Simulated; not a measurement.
# I2Sb2Se4Mn2, a composed functional: a self-consistent calculation at fixed positions

Program: an electronic-structure code (development build), plane waves with its own PAW datasets. The cell is strained, with displaced atoms. It was generated, and needn't be a real material.

## Input

Lengths are in Å, energies in eV and positions fractional. Keys for the starting density, mixing and convergence are left out.

```yaml
crystal:
  lattice:
    - [0.015308, 4.108571, -0.016414]
    - [6.662932, -2.029027, 0.090142]
    - [0.100048, 0.041937, -9.940729]
  atoms:
    - { symbol: I, position: [0.36189, 0.727073, 0.936128] }
    - { symbol: I, position: [0.613555, 0.248828, 0.086366] }
    - { symbol: Sb, position: [0.296929, 0.623747, 0.334463] }
    - { symbol: Sb, position: [0.701954, 0.428271, 0.676494] }
    - { symbol: Se, position: [0.050417, 0.139442, 0.735814] }
    - { symbol: Se, position: [0.945148, 0.825316, 0.271743] }
    - { symbol: Se, position: [0.37044, 0.718362, 0.556841] }
    - { symbol: Se, position: [0.642061, 0.281651, 0.449059] }
    - { symbol: Mn, position: [0.976155, 0.979429, 0.523922] }
    - { symbol: Mn, position: [0.048102, 0.002655, 0.986305] }
kpoints:
  mp_grid: { grid: [5, 3, 2], shift: [0.5, 0.5, 0.0] }
magnetization:
  spin_polarized: false
scf:
  occupations: { method: fermi_dirac }
  lower_state_search: "off"
hamiltonian:
  pseudopotentials: { kind: paw }
  xc: { exchange: { b88: 0.4, rpw86: 0.6 }, correlation: lda }
basis:
  ecutwfc: 420
```

## Result

- Free energy: -58401.5775 eV per cell, -5840.1577 eV per atom (its zero depends on the PAW datasets)
- Energy extrapolated to zero smearing: -58401.3330 eV per cell
- Valence electrons: 158
- k-points at the start of the run: 16
- Spin: not polarised

Electrons near each atom are the smooth valence density's integral over a sphere (radii in Å: I 1.40, Sb 1.40, Se 1.40, Mn 1.40). The spheres may overlap, only waves up to 11 Å⁻¹ are summed, and the values aren't ionic charges.

| Atom | Electrons |
|---|---|
| I 1 | 15.13 |
| I 2 | 15.12 |
| Sb 3 | 13.32 |
| Sb 4 | 13.02 |
| Se 5 | 15.05 |
| Se 6 | 15.20 |
| Se 7 | 15.28 |
| Se 8 | 15.06 |
| Mn 9 | 14.20 |
| Mn 10 | 14.12 |

Long-wave Fourier components of the smooth valence density, as its integral over the cell times exp(-iG·r), in electrons:

| h k l | d, Å | Re | Im |
|---|---|---|---|
| 0 0 1 | 9.941 | -17.1 | 2.44 |
| 0 1 0 | 6.671 | 14.4 | 6.56 |
| 0 1 -1 | 5.545 | -1.75 | -6.12 |
| 0 1 1 | 5.534 | 24.5 | -1.19 |
| 0 0 2 | 4.971 | 22.7 | -2.47 |
| 0 1 -2 | 3.990 | 32.8 | 2.86 |
| 0 1 2 | 3.981 | -4.68 | -0.30 |
| 1 0 0 | 3.935 | 6.90 | -2.18 |
| 1 -1 0 | 3.918 | 5.13 | -5.56 |
| 1 0 1 | 3.668 | 4.68 | -3.38 |
| 1 -1 1 | 3.656 | -11.4 | 4.86 |
| 1 0 -1 | 3.650 | -3.98 | -10.9 |
| 1 -1 -1 | 3.635 | 12.7 | -10.7 |
| 0 2 0 | 3.336 | -24.1 | -4.92 |

This state isn't known to be the ground state.
